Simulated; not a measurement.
# B2Rh3CeF5Be2Rb, r2SCAN: a self-consistent calculation at fixed positions

Program: an electronic-structure code (development build), plane waves with its own PAW datasets. The cell is a stack of two films. It was generated, and needn't be a real material.

## Input

Lengths are in Å, energies in eV and positions fractional. Keys for the starting density, mixing and convergence are left out.

```yaml
crystal:
  lattice:
    - [4.957735, 0.067237, -0.074114]
    - [2.514656, 4.427026, 0.007387]
    - [-0.138267, 0.094328, 10.089287]
  atoms:
    - { symbol: B, position: [0.298136, 0.913516, 0.098313] }
    - { symbol: B, position: [0.622555, 0.248654, 0.094308] }
    - { symbol: Rh, position: [0.459344, 0.086186, 0.290858] }
    - { symbol: Rh, position: [0.458157, 0.590972, 0.286784] }
    - { symbol: Rh, position: [0.965008, 0.079989, 0.286372] }
    - { symbol: Ce, position: [0.961935, 0.582301, 0.097374] }
    - { symbol: F, position: [0.627829, 0.540863, 0.9102] }
    - { symbol: F, position: [0.894619, 0.123844, 0.51394] }
    - { symbol: Be, position: [0.007582, 0.809697, 0.577607] }
    - { symbol: F, position: [0.96864, 0.897226, 0.705542] }
    - { symbol: F, position: [0.352473, 0.559752, 0.544308] }
    - { symbol: Be, position: [0.670074, 0.463366, 0.497017] }
    - { symbol: F, position: [0.770858, 0.690713, 0.547558] }
    - { symbol: Rb, position: [0.309008, 0.219077, 0.799612] }
kpoints:
  mp_grid: { grid: [4, 4, 2], shift: [0.5, 0.5, 0.5] }
magnetization:
  spin_polarized: false
scf:
  occupations: { method: methfessel_paxton, width: 0.2904 }
  lower_state_search: standard
hamiltonian:
  pseudopotentials: { kind: paw }
  xc: r2scan
basis:
  ecutwfc: 500
```

## Result

- Free energy: -33667.0338 eV per cell, -2404.7881 eV per atom (its zero depends on the PAW datasets)
- Energy extrapolated to zero smearing: -33667.0595 eV per cell
- Valence electrons: 117
- k-points at the start of the run: 16
- Spin: not polarised

Electrons near each atom are the smooth valence density's integral over a sphere (radii in Å: B 1.15, Rh 1.40, Ce 1.40, F 0.96, Be 1.31, Rb 1.40). The spheres may overlap, only waves up to 11 Å⁻¹ are summed, and the values aren't ionic charges.

| Atom | Electrons |
|---|---|
| B 1 | 2.37 |
| B 2 | 2.31 |
| Rh 3 | 16.45 |
| Rh 4 | 16.58 |
| Rh 5 | 16.53 |
| Ce 6 | 9.25 |
| F 7 | 6.66 |
| F 8 | 6.89 |
| Be 9 | 6.82 |
| F 10 | 6.87 |
| F 11 | 6.86 |
| Be 12 | 5.32 |
| F 13 | 6.84 |
| Rb 14 | 7.45 |

Long-wave Fourier components of the smooth valence density, as its integral over the cell times exp(-iG·r), in electrons:

| h k l | d, Å | Re | Im |
|---|---|---|---|
| 0 0 1 | 10.085 | -14.8 | -33.4 |
| 0 0 2 | 5.042 | -23.1 | 5.09 |
| 0 1 0 | 4.392 | 3.35 | 0.45 |
| 1 1 0 | 4.357 | 15.7 | -1.18 |
| 1 0 0 | 4.276 | -5.92 | 3.33 |
| 0 1 1 | 4.056 | -14.3 | -9.71 |
| 1 1 -1 | 4.023 | -6.41 | 3.88 |
| 0 1 -1 | 3.998 | -2.55 | 5.90 |
| 1 0 -1 | 3.987 | 0.97 | -12.9 |
| 1 1 1 | 3.978 | -18.9 | -13.1 |
| 1 0 1 | 3.888 | -4.06 | 9.02 |
| 0 0 3 | 3.361 | 6.86 | 28.3 |
| 0 1 2 | 3.345 | -8.34 | 13.0 |
| 1 1 -2 | 3.323 | -14.2 | -7.42 |

This state isn't known to be the ground state.
